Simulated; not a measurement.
# Be2F2, Hartree-Fock: a self-consistent calculation at fixed positions

Program: an electronic-structure code (development build), plane waves with its own PAW datasets. The cell is a known structure type with other elements put in, then strained and with its atoms displaced. It was generated, and needn't be a real material.

## Input

Lengths are in Å, energies in eV and positions fractional. Keys for the starting density, mixing and convergence are left out.

```yaml
crystal:
  lattice:
    - [1.459124, 2.543012, 0.001453]
    - [-1.474951, 2.552149, 0.011417]
    - [-0.016248, 0.012117, 4.739963]
  atoms:
    - { symbol: Be, position: [0.302259, 0.341856, 0.535052] }
    - { symbol: Be, position: [0.682866, 0.67442, 0.001287] }
    - { symbol: F, position: [0.321904, 0.336494, 0.880877] }
    - { symbol: F, position: [0.675547, 0.646169, 0.372568] }
kpoints:
  mp_grid: { grid: [4, 4, 2], shift: [0, 0, 0] }
magnetization:
  spin_polarized: false
scf:
  occupations: { method: fermi_dirac }
hamiltonian:
  pseudopotentials: { kind: paw }
  xc: hf
basis:
  ecutwfc: 420
```

## Result

The hybrid ran on the mesh above. Its free energy and density were then corrected to a 7×7×4 mesh, by adding the change that a PBE run showed between the two meshes.

- Free energy: -1775.0511 eV per cell, -443.7628 eV per atom (its zero depends on the PAW datasets)
- Valence electrons: 18
- k-points at the start of the run: 20
- Spin: not polarised

Electrons near each atom are the smooth valence density's integral over a sphere (radii in Å: Be 1.31, F 0.96). The spheres may overlap, only waves up to 11 Å⁻¹ are summed, and the values aren't ionic charges.

| Atom | Electrons |
|---|---|
| Be 1 | 2.73 |
| Be 2 | 2.67 |
| F 3 | 6.95 |
| F 4 | 6.90 |

Long-wave Fourier components of the smooth valence density, as its integral over the cell times exp(-iG·r), in electrons:

| h k l | d, Å | Re | Im |
|---|---|---|---|
| 0 0 1 | 4.740 | 0.14 | 0.05 |
| 0 1 0 | 2.549 | -5.63 | -0.20 |
| 1 1 0 | 2.547 | -5.02 | -0.31 |
| 1 0 0 | 2.536 | -4.42 | -0.05 |
| 0 0 2 | 2.370 | 0.41 | 9.24 |
| 0 1 1 | 2.253 | 5.37 | -4.79 |
| 1 1 1 | 2.249 | -6.00 | 5.21 |
| 1 1 -1 | 2.239 | 5.05 | 5.74 |
| 1 0 -1 | 2.239 | -5.76 | -5.71 |
| 0 1 -1 | 2.237 | -5.04 | -5.63 |
| 1 0 1 | 2.233 | 5.60 | -5.46 |
| 0 1 2 | 1.743 | 0.18 | -4.18 |
| 1 1 2 | 1.740 | 0.13 | -3.04 |
| 1 0 -2 | 1.734 | -0.04 | 2.65 |

This state isn't known to be the ground state.
